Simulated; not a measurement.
# Fe2Ni6Li2Ag2, PBE: a self-consistent calculation at fixed positions

Program: an electronic-structure code (development build), plane waves with its own PAW datasets. The cell is a stack of two films. It was generated, and needn't be a real material.

## Input

Lengths are in Å, energies in eV and positions fractional. Keys for the starting density, mixing and convergence are left out.

```yaml
crystal:
  lattice:
    - [3.374913, 0.03223, -0.001469]
    - [0.03223, 3.47672, -0.089584]
    - [-0.006256, -0.38147, 14.840839]
  atoms:
    - { symbol: Fe, position: [0.51976, 0.476385, 0.194489] }
    - { symbol: Fe, position: [0.48977, 0.511944, 0.484474] }
    - { symbol: Ni, position: [0.484845, 0.981706, 0.073686] }
    - { symbol: Ni, position: [0.423873, 0.964859, 0.326814] }
    - { symbol: Ni, position: [0.03703, 0.40237, 0.064804] }
    - { symbol: Ni, position: [0.963993, 0.464066, 0.352271] }
    - { symbol: Ni, position: [0.978506, 0.014814, 0.21931] }
    - { symbol: Ni, position: [0.979827, 0.972281, 0.497867] }
    - { symbol: Li, position: [0.213674, 0.246458, 0.746337] }
    - { symbol: Li, position: [0.208969, 0.26114, 0.944419] }
    - { symbol: Ag, position: [0.671367, 0.792934, 0.643939] }
    - { symbol: Ag, position: [0.651336, 0.791337, 0.83205] }
kpoints:
  mp_grid: { grid: [5, 5, 2], shift: [0.5, 0.5, 0.0] }
magnetization:
  spin_polarized: false
scf:
  occupations: { method: gaussian, width: 0.2636 }
  lower_state_search: "off"
hamiltonian:
  pseudopotentials: { kind: paw }
  xc: pbe
basis:
  ecutwfc: 420
```

## Result

- Free energy: -59584.2389 eV per cell, -4965.3532 eV per atom (its zero depends on the PAW datasets)
- Energy extrapolated to zero smearing: -59583.8137 eV per cell
- Valence electrons: 184
- k-points at the start of the run: 26
- Spin: not polarised

Electrons near each atom are the smooth valence density's integral over a sphere (radii in Å: Fe 1.40, Ni 1.38, Li 1.40, Ag 1.40). The spheres may overlap, only waves up to 11 Å⁻¹ are summed, and the values aren't ionic charges.

| Atom | Electrons |
|---|---|
| Fe 1 | 15.83 |
| Fe 2 | 15.60 |
| Ni 3 | 17.81 |
| Ni 4 | 17.79 |
| Ni 5 | 17.83 |
| Ni 6 | 17.68 |
| Ni 7 | 17.91 |
| Ni 8 | 17.59 |
| Li 9 | 2.77 |
| Li 10 | 3.38 |
| Ag 11 | 18.04 |
| Ag 12 | 17.99 |

Long-wave Fourier components of the smooth valence density, as its integral over the cell times exp(-iG·r), in electrons:

| h k l | d, Å | Re | Im |
|---|---|---|---|
| 0 0 1 | 14.826 | -11.0 | -44.2 |
| 0 0 2 | 7.413 | -1.89 | -8.78 |
| 0 0 3 | 4.942 | -10.9 | -12.8 |
| 0 0 4 | 3.707 | -0.34 | -26.4 |
| 0 1 0 | 3.473 | 14.0 | 16.3 |
| 0 1 -1 | 3.421 | 24.4 | -14.8 |
| 1 0 0 | 3.374 | -8.33 | 15.7 |
| 0 1 1 | 3.343 | -24.5 | -12.1 |
| 1 0 -1 | 3.290 | 12.8 | 4.96 |
| 1 0 1 | 3.290 | -23.6 | -18.8 |
| 0 1 -2 | 3.209 | -4.48 | -3.84 |
| 0 1 2 | 3.084 | -11.1 | -13.3 |
| 1 0 -2 | 3.071 | 4.18 | -13.9 |
| 1 0 2 | 3.071 | 11.6 | -5.45 |

This state isn't known to be the ground state.
